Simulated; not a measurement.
# Yb4Mg2Se8, PBE: a self-consistent calculation at fixed positions

Program: an electronic-structure code (development build), plane waves with its own PAW datasets. The cell is a slab in vacuum. It was generated, and needn't be a real material.

## Input

Lengths are in Å, energies in eV and positions fractional. Keys for the starting density, mixing and convergence are left out.

```yaml
crystal:
  lattice:
    - [8.028024, 0.0, 0.0]
    - [-0.020495, -8.227724, 0.0]
    - [0.0, 0.0, 16.04946]
  atoms:
    - { symbol: Yb, position: [0.561947, 0.312075, 0.216163] }
    - { symbol: Yb, position: [0.308039, 0.057067, 0.041281] }
    - { symbol: Yb, position: [0.309621, 0.558366, 0.043894] }
    - { symbol: Yb, position: [0.059231, 0.313354, 0.221141] }
    - { symbol: Mg, position: [0.812769, 0.816822, 0.131885] }
    - { symbol: Mg, position: [0.312775, 0.811124, 0.307395] }
    - { symbol: Se, position: [0.064082, 0.3108, 0.047094] }
    - { symbol: Se, position: [0.816164, 0.068337, 0.221289] }
    - { symbol: Se, position: [0.309376, 0.06334, 0.217725] }
    - { symbol: Se, position: [0.065769, 0.811942, 0.047109] }
    - { symbol: Se, position: [0.312765, 0.564854, 0.219596] }
    - { symbol: Se, position: [0.556074, 0.8161, 0.04583] }
    - { symbol: Se, position: [0.553967, 0.308608, 0.043986] }
    - { symbol: Se, position: [0.811758, 0.562558, 0.222029] }
kpoints:
  mp_grid: { grid: [3, 3, 1], shift: [0.5, 0.0, 0.0] }
magnetization:
  spin_polarized: false
scf:
  occupations: { method: fermi_dirac }
  lower_state_search: "off"
hamiltonian:
  pseudopotentials: { kind: paw }
  xc: pbe
basis:
  ecutwfc: 420
```

## Result

- Free energy: -102794.9432 eV per cell, -7342.4959 eV per atom (its zero depends on the PAW datasets)
- Energy extrapolated to zero smearing: -102794.5561 eV per cell
- Valence electrons: 244
- k-points at the start of the run: 5
- Spin: not polarised

Electrons near each atom are the smooth valence density's integral over a sphere (radii in Å: Yb 1.40, Mg 1.40, Se 1.40). The spheres may overlap, only waves up to 11 Å⁻¹ are summed, and the values aren't ionic charges.

| Atom | Electrons |
|---|---|
| Yb 1 | 21.96 |
| Yb 2 | 21.96 |
| Yb 3 | 21.95 |
| Yb 4 | 21.97 |
| Mg 5 | 9.13 |
| Mg 6 | 8.79 |
| Se 7 | 14.96 |
| Se 8 | 15.02 |
| Se 9 | 15.08 |
| Se 10 | 15.03 |
| Se 11 | 15.09 |
| Se 12 | 15.00 |
| Se 13 | 14.97 |
| Se 14 | 15.00 |

Long-wave Fourier components of the smooth valence density, as its integral over the cell times exp(-iG·r), in electrons:

| h k l | d, Å | Re | Im |
|---|---|---|---|
| 0 0 1 | 16.049 | 130 | -155 |
| 0 1 0 | 8.228 | -9.30 | -24.8 |
| 1 0 0 | 8.028 | -15.9 | -42.6 |
| 0 0 2 | 8.025 | -16.3 | -98.6 |
| 0 1 1 | 7.322 | -26.9 | 5.34 |
| 0 1 -1 | 7.322 | 25.1 | -16.5 |
| 1 0 1 | 7.180 | -26.0 | -28.8 |
| 1 0 -1 | 7.180 | -0.36 | -36.5 |
| 1 -1 0 | 5.753 | -0.75 | 0.27 |
| 0 1 2 | 5.745 | 1.23 | 33.4 |
| 0 1 -2 | 5.745 | 25.5 | 24.5 |
| 1 1 0 | 5.739 | 0.96 | -0.58 |
| 1 0 2 | 5.676 | -21.7 | -26.4 |
| 1 0 -2 | 5.676 | -4.19 | -33.2 |

This state isn't known to be the ground state.
